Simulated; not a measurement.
# O3LaV, LC-ωPBE: a self-consistent calculation at fixed positions

Program: an electronic-structure code (development build), plane waves with its own PAW datasets. The cell matches entry 4124856 of the Crystallography Open Database, at 1.022 times its volume per atom.

## Input

Lengths are in Å, energies in eV and positions fractional. Keys for the starting density, mixing and convergence are left out.

```yaml
crystal:
  lattice:
    - [3.939082, 0.0, 0.0]
    - [0.0, 3.939082, 0.0]
    - [0.0, 0.0, 3.939082]
  atoms:
    - { symbol: O, position: [0.5, 0.5, 0.0] }
    - { symbol: O, position: [0.0, 0.5, 0.5] }
    - { symbol: O, position: [0.5, 0.0, 0.5] }
    - { symbol: La, position: [0.0, 0.0, 0.0] }
    - { symbol: V, position: [0.5, 0.5, 0.5], spin: 2.0 }
kpoints:
  mp_grid: { grid: [5, 5, 5], shift: [0, 0, 0] }
magnetization:
  spin_polarized: true
scf:
  occupations: { method: fermi_dirac }
hamiltonian:
  pseudopotentials: { kind: paw }
  xc: lc_wpbe
basis:
  ecutwfc: 420
```

## Result

- Free energy: -10872.2981 eV per cell, -2174.4596 eV per atom (its zero depends on the PAW datasets)
- Energy extrapolated to zero smearing: -10872.2981 eV per cell
- Valence electrons: 42
- k-points at the start of the run: 10
- Spin: collinear
- Total spin moment of the cell: about 2.0 μB

Electrons near each atom are the smooth valence density's integral over a sphere (radii in Å: O 0.95, La 1.40, V 1.40). The spheres may overlap, only waves up to 11 Å⁻¹ are summed, and the values aren't ionic charges. The spin moments are the program's own, from other spheres that don't overlap.

| Atom | Electrons | Spin moment, μB |
|---|---|---|
| O 1 | 5.78 | 0.02 |
| O 2 | 5.78 | 0.02 |
| O 3 | 5.78 | 0.02 |
| La 4 | 7.94 | 0.01 |
| V 5 | 13.14 | 1.49 |

Long-wave Fourier components of the smooth valence density, as the integral over the cell of the density times exp(-iG·r), in electrons:

| h k l | d, Å | Re | Im |
|---|---|---|---|
| 0 0 1 | 3.939 | -9.16 | 0.00 |
| 0 1 0 | 3.939 | -9.16 | 0.00 |
| 1 0 0 | 3.939 | -9.16 | 0.00 |
| 0 1 1 | 2.785 | 6.96 | 0.00 |
| 0 1 -1 | 2.785 | 6.85 | 0.00 |
| 1 0 1 | 2.785 | 6.85 | 0.00 |
| 1 0 -1 | 2.785 | 6.96 | 0.00 |
| 1 1 0 | 2.785 | 6.85 | 0.00 |
| 1 -1 0 | 2.785 | 6.96 | 0.00 |
| 1 1 1 | 2.274 | 6.44 | 0.00 |
| 1 1 -1 | 2.274 | 6.44 | 0.00 |
| 1 -1 1 | 2.274 | 6.44 | 0.00 |
| 1 -1 -1 | 2.274 | 6.34 | 0.00 |
| 0 0 2 | 1.970 | 15.8 | 0.00 |

This state isn't known to be the ground state. A hybrid can settle in a wrong state on a partly filled d or f shell, so these values are doubtful.
